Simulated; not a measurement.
# PrAg2, a composed functional: a self-consistent calculation at fixed positions

Program: an electronic-structure code (development build), plane waves with its own PAW datasets. The cell matches entry 1509705 of the Crystallography Open Database, at 1.046 times its volume per atom.

## Input

Lengths are in Å, energies in eV and positions fractional. Keys for the starting density, mixing and convergence are left out.

```yaml
crystal:
  lattice:
    - [2.424682, 4.199668, 0.0]
    - [-2.424682, 4.199668, 0.0]
    - [0.0, 0.0, 6.971023]
  atoms:
    - { symbol: Pr, position: [0.0, 0.0, 0.0] }
    - { symbol: Ag, position: [0.3333, 0.3334, 0.5] }
    - { symbol: Ag, position: [0.6666, 0.6667, 0.5] }
kpoints:
  mp_grid: { grid: [3, 3, 2], shift: [0, 0, 0] }
magnetization:
  spin_polarized: false
scf:
  occupations: { method: fermi_dirac }
hamiltonian:
  pseudopotentials: { kind: paw }
  xc: { preset: r2scan0, exx: 0.11 }
basis:
  ecutwfc: 500
```

## Result

The hybrid ran on the mesh above. Its free energy and density were then corrected to a 4×4×3 mesh, by adding the change that an r2SCAN run showed between the two meshes.

- Free energy: -22150.3519 eV per cell, -7383.4506 eV per atom (its zero depends on the PAW datasets)
- Valence electrons: 51
- Spin: not polarised

Electrons near each atom are the smooth valence density's integral over a sphere (radii in Å: Pr 1.40, Ag 1.40). The spheres may overlap, only waves up to 11 Å⁻¹ are summed, and the values aren't ionic charges.

| Atom | Electrons |
|---|---|
| Pr 1 | 10.18 |
| Ag 2 | 17.93 |
| Ag 3 | 17.93 |

Long-wave Fourier components of the smooth valence density, as its integral over the cell times exp(-iG·r), in electrons:

| h k l | d, Å | Re | Im |
|---|---|---|---|
| 0 0 1 | 6.971 | -24.5 | 0.00 |
| 0 1 0 | 4.200 | -7.50 | 0.00 |
| 1 0 0 | 4.200 | -7.50 | 0.00 |
| 1 1 0 | 4.200 | -7.49 | 0.00 |
| 0 1 1 | 3.597 | 21.0 | 0.00 |
| 0 1 -1 | 3.597 | 21.0 | 0.00 |
| 1 0 1 | 3.597 | 21.0 | 0.00 |
| 1 0 -1 | 3.597 | 21.0 | 0.00 |
| 1 1 1 | 3.597 | 21.0 | 0.00 |
| 1 1 -1 | 3.597 | 21.0 | 0.00 |
| 0 0 2 | 3.486 | 34.6 | 0.00 |
| 0 1 2 | 2.682 | -6.65 | 0.00 |
| 0 1 -2 | 2.682 | -6.64 | 0.00 |
| 1 0 2 | 2.682 | -6.65 | 0.00 |

This state isn't known to be the ground state.
